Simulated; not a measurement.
# DyPr2Co3, r2SCAN: a self-consistent calculation at fixed positions

Program: an electronic-structure code (development build), plane waves with its own PAW datasets. The cell is a known structure type with other elements put in, at an estimated volume. It was generated, and needn't be a real material.

## Input

Lengths are in Å, energies in eV and positions fractional. Keys for the starting density, mixing and convergence are left out.

```yaml
crystal:
  lattice:
    - [2.987981, 5.175331, 0.0]
    - [-2.987981, 5.175331, 0.0]
    - [0.0, 0.0, 3.614792]
  atoms:
    - { symbol: Dy, position: [0.0, 0.0, 0.0] }
    - { symbol: Pr, position: [0.3333, 0.3334, 0.0] }
    - { symbol: Pr, position: [0.6666, 0.6667, 0.0] }
    - { symbol: Co, position: [0.5, 0.5, 0.5] }
    - { symbol: Co, position: [0.5, 0.0, 0.5] }
    - { symbol: Co, position: [0.0, 0.5, 0.5] }
kpoints:
  mp_grid: { grid: [4, 4, 5], shift: [0.0, 0.0, 0.0] }
magnetization:
  spin_polarized: false
scf:
  occupations: { method: fermi_dirac }
  lower_state_search: standard
hamiltonian:
  pseudopotentials: { kind: paw }
  xc: r2scan
basis:
  ecutwfc: 500
```

## Result

- Free energy: -39902.0361 eV per cell, -6650.3394 eV per atom (its zero depends on the PAW datasets)
- Energy extrapolated to zero smearing: -39901.6696 eV per cell
- Valence electrons: 97
- k-points at the start of the run: 21
- Spin: not polarised

Electrons near each atom are the smooth valence density's integral over a sphere (radii in Å: Dy 1.40, Pr 1.40, Co 1.39). The spheres may overlap, only waves up to 11 Å⁻¹ are summed, and the values aren't ionic charges.

| Atom | Electrons |
|---|---|
| Dy 1 | 17.72 |
| Pr 2 | 11.12 |
| Pr 3 | 11.12 |
| Co 4 | 16.99 |
| Co 5 | 16.98 |
| Co 6 | 16.98 |

Long-wave Fourier components of the smooth valence density, as its integral over the cell times exp(-iG·r), in electrons:

| h k l | d, Å | Re | Im |
|---|---|---|---|
| 0 1 0 | 5.175 | -8.21 | 0.00 |
| 1 0 0 | 5.175 | -8.21 | 0.00 |
| 1 1 0 | 5.175 | -8.20 | 0.00 |
| 0 0 1 | 3.615 | -13.1 | 0.00 |
| 1 -1 0 | 2.988 | 11.0 | 0.01 |
| 1 2 0 | 2.988 | 11.0 | 0.00 |
| 2 1 0 | 2.988 | 11.0 | 0.00 |
| 0 1 1 | 2.963 | 19.6 | 0.00 |
| 0 1 -1 | 2.963 | 19.6 | 0.00 |
| 1 0 1 | 2.963 | 19.6 | 0.00 |
| 1 0 -1 | 2.963 | 19.6 | 0.00 |
| 1 1 1 | 2.963 | 19.6 | 0.00 |
| 1 1 -1 | 2.963 | 19.6 | 0.00 |
| 0 2 0 | 2.588 | 41.7 | 0.00 |

This state isn't known to be the ground state.
